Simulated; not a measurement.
# Nb2P2, PBE: a self-consistent calculation at fixed positions

Program: an electronic-structure code (development build), plane waves with its own PAW datasets. The cell is a known structure type with other elements put in, at an estimated volume. It was generated, and needn't be a real material.

## Input

Lengths are in Å, energies in eV and positions fractional. Keys for the starting density, mixing and convergence are left out.

```yaml
crystal:
  lattice:
    - [5.22797553, 2.61398777, 2.61398777]
    - [2.61398777, 5.22797553, 2.61398777]
    - [2.61398777, 2.61398777, 5.22797553]
  atoms:
    - { symbol: Nb, position: [0.0, 0.0, 0.0], spin: 2.0 }
    - { symbol: Nb, position: [0.5, 0.5, 0.5], spin: 2.0 }
    - { symbol: P, position: [0.25, 0.25, 0.25] }
    - { symbol: P, position: [0.75, 0.75, 0.75] }
kpoints:
  mp_grid: { grid: [6, 6, 6], shift: [0.0, 0.0, 0.0] }
magnetization:
  spin_polarized: true
scf:
  occupations: { method: fermi_dirac }
hamiltonian:
  pseudopotentials: { kind: paw }
  xc: pbe
basis:
  ecutwfc: 420
```

## Result

- Free energy: -10618.2335 eV per cell, -2654.5584 eV per atom (its zero depends on the PAW datasets)
- Energy extrapolated to zero smearing: -10618.1628 eV per cell
- Valence electrons: 36
- k-points at the start of the run: 32
- Spin: collinear, with every site's spin moment under 0.01 μB

Electrons near each atom are the smooth valence density's integral over a sphere (radii in Å: Nb 1.40, P 1.39). The spheres may overlap, only waves up to 11 Å⁻¹ are summed, and the values aren't ionic charges.

| Atom | Electrons |
|---|---|
| Nb 1 | 11.26 |
| Nb 2 | 11.26 |
| P 3 | 4.83 |
| P 4 | 4.83 |

Long-wave Fourier components of the smooth valence density, as its integral over the cell times exp(-iG·r), in electrons:

| h k l | d, Å | Re | Im |
|---|---|---|---|
| 2 2 2 | 3.018 | 9.93 | 0.00 |
| 0 1 1 | 3.018 | 9.92 | 0.00 |
| 1 0 1 | 3.018 | 9.92 | 0.00 |
| 1 1 0 | 3.018 | 9.92 | 0.00 |
| 1 1 2 | 2.614 | 13.8 | 0.00 |
| 1 2 1 | 2.614 | 13.8 | 0.00 |
| 2 1 1 | 2.614 | 13.8 | 0.00 |
| 3 2 3 | 1.848 | 6.54 | 0.00 |
| 3 3 2 | 1.848 | 6.54 | 0.00 |
| 2 3 3 | 1.848 | 6.54 | 0.00 |
| 0 1 -1 | 1.848 | 6.55 | 0.00 |
| 1 0 -1 | 1.848 | 6.55 | 0.00 |
| 1 -1 0 | 1.848 | 6.55 | 0.00 |
| 3 4 3 | 1.576 | 4.60 | 0.00 |

This state isn't known to be the ground state.
